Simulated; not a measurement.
# Co4C4O12, PBE +U: a self-consistent calculation at fixed positions

Program: an electronic-structure code (development build), plane waves with its own PAW datasets. The cell matches entry 9007713 of the Crystallography Open Database, at 1.010 times its volume per atom.

## Input

Lengths are in Å, energies in eV and positions fractional. Keys for the starting density, mixing and convergence are left out.

```yaml
crystal:
  lattice:
    - [0.0, 2.70029531, 10.0079375]
    - [-2.33851693, -1.35013762, 10.0079375]
    - [2.33851693, -1.35013762, 10.0079375]
  atoms:
    - { symbol: Co, position: [0.0, 0.0, 0.0], spin: 3.0 }
    - { symbol: Co, position: [0.5, 0.5, 0.5], spin: 3.0 }
    - { symbol: Co, position: [0.25, 0.25, 0.25], spin: -3.0 }
    - { symbol: Co, position: [0.75, 0.75, 0.75], spin: -3.0 }
    - { symbol: C, position: [0.125, 0.125, 0.125] }
    - { symbol: C, position: [0.625, 0.625, 0.625] }
    - { symbol: C, position: [0.375, 0.375, 0.375] }
    - { symbol: C, position: [0.875, 0.875, 0.875] }
    - { symbol: O, position: [0.3484, 0.9016, 0.625] }
    - { symbol: O, position: [0.8484, 0.4016, 0.125] }
    - { symbol: O, position: [0.125, 0.8484, 0.4016] }
    - { symbol: O, position: [0.625, 0.3484, 0.9016] }
    - { symbol: O, position: [0.4016, 0.125, 0.8484] }
    - { symbol: O, position: [0.9016, 0.625, 0.3484] }
    - { symbol: O, position: [0.1516, 0.5984, 0.875] }
    - { symbol: O, position: [0.6516, 0.0984, 0.375] }
    - { symbol: O, position: [0.375, 0.6516, 0.0984] }
    - { symbol: O, position: [0.875, 0.1516, 0.5984] }
    - { symbol: O, position: [0.0984, 0.375, 0.6516] }
    - { symbol: O, position: [0.5984, 0.875, 0.1516] }
kpoints:
  mp_grid: { grid: [5, 5, 5], shift: [0.0, 0.0, 0.0] }
magnetization:
  spin_polarized: true
scf:
  occupations: { method: fermi_dirac }
hamiltonian:
  pseudopotentials: { kind: paw }
  xc: pbe
  hubbard:
    projectors: all-electron-ortho-atomic
    sites: [{ species: Co, l: d, u: 5.95, j: 0.69 }]
basis:
  ecutwfc: 420
```

## Result

- Free energy: -28307.6138 eV per cell, -1415.3807 eV per atom (its zero depends on the PAW datasets)
- Energy extrapolated to zero smearing: -28307.6138 eV per cell
- Valence electrons: 156
- k-points at the start of the run: 23
- Spin: collinear
- Total spin moment of the cell: about 0.0 μB

Electrons near each atom are the smooth valence density's integral over a sphere (radii in Å: Co 1.39, C 1.06, O 0.95). The spheres may overlap, only waves up to 11 Å⁻¹ are summed, and the values aren't ionic charges. The spin moments are the program's own, from other spheres that don't overlap.

| Atom | Electrons | Spin moment, μB |
|---|---|---|
| Co 1 | 16.30 | 2.64 |
| Co 2 | 16.30 | 2.64 |
| Co 3 | 16.30 | -2.64 |
| Co 4 | 16.30 | -2.64 |
| C 5 | 5.85 | 0.00 |
| C 6 | 5.85 | 0.00 |
| C 7 | 5.85 | 0.00 |
| C 8 | 5.85 | 0.00 |
| O 9 | 5.99 | 0.00 |
| O 10 | 5.99 | 0.00 |
| O 11 | 5.99 | 0.00 |
| O 12 | 5.99 | 0.00 |
| O 13 | 5.99 | 0.00 |
| O 14 | 5.99 | 0.00 |
| O 15 | 5.99 | 0.00 |
| O 16 | 5.99 | 0.00 |
| O 17 | 5.99 | 0.00 |
| O 18 | 5.99 | 0.00 |
| O 19 | 5.99 | 0.00 |
| O 20 | 5.99 | 0.00 |

Long-wave Fourier components of the smooth valence density, as its integral over the cell times exp(-iG·r), in electrons:

| h k l | d, Å | Re | Im |
|---|---|---|---|
| 2 1 1 | 3.564 | 31.0 | 0.00 |
| 1 2 1 | 3.564 | 31.0 | 0.00 |
| 1 1 2 | 3.564 | 31.0 | 0.00 |
| 3 3 2 | 2.753 | 65.9 | 0.00 |
| 3 2 3 | 2.753 | 65.9 | 0.00 |
| 2 3 3 | 2.753 | 65.9 | 0.00 |
| 4 4 4 | 2.502 | -8.26 | 0.00 |
| 0 1 -1 | 2.338 | 29.9 | 0.00 |
| 1 0 -1 | 2.338 | 29.9 | 0.00 |
| 1 -1 0 | 2.338 | 29.9 | 0.00 |
| 2 3 1 | 2.119 | 30.0 | 0.00 |
| 3 2 1 | 2.119 | -30.0 | 0.00 |
| 3 1 2 | 2.119 | 30.0 | 0.00 |
| 2 1 3 | 2.119 | -30.0 | 0.00 |

This state isn't known to be the ground state.
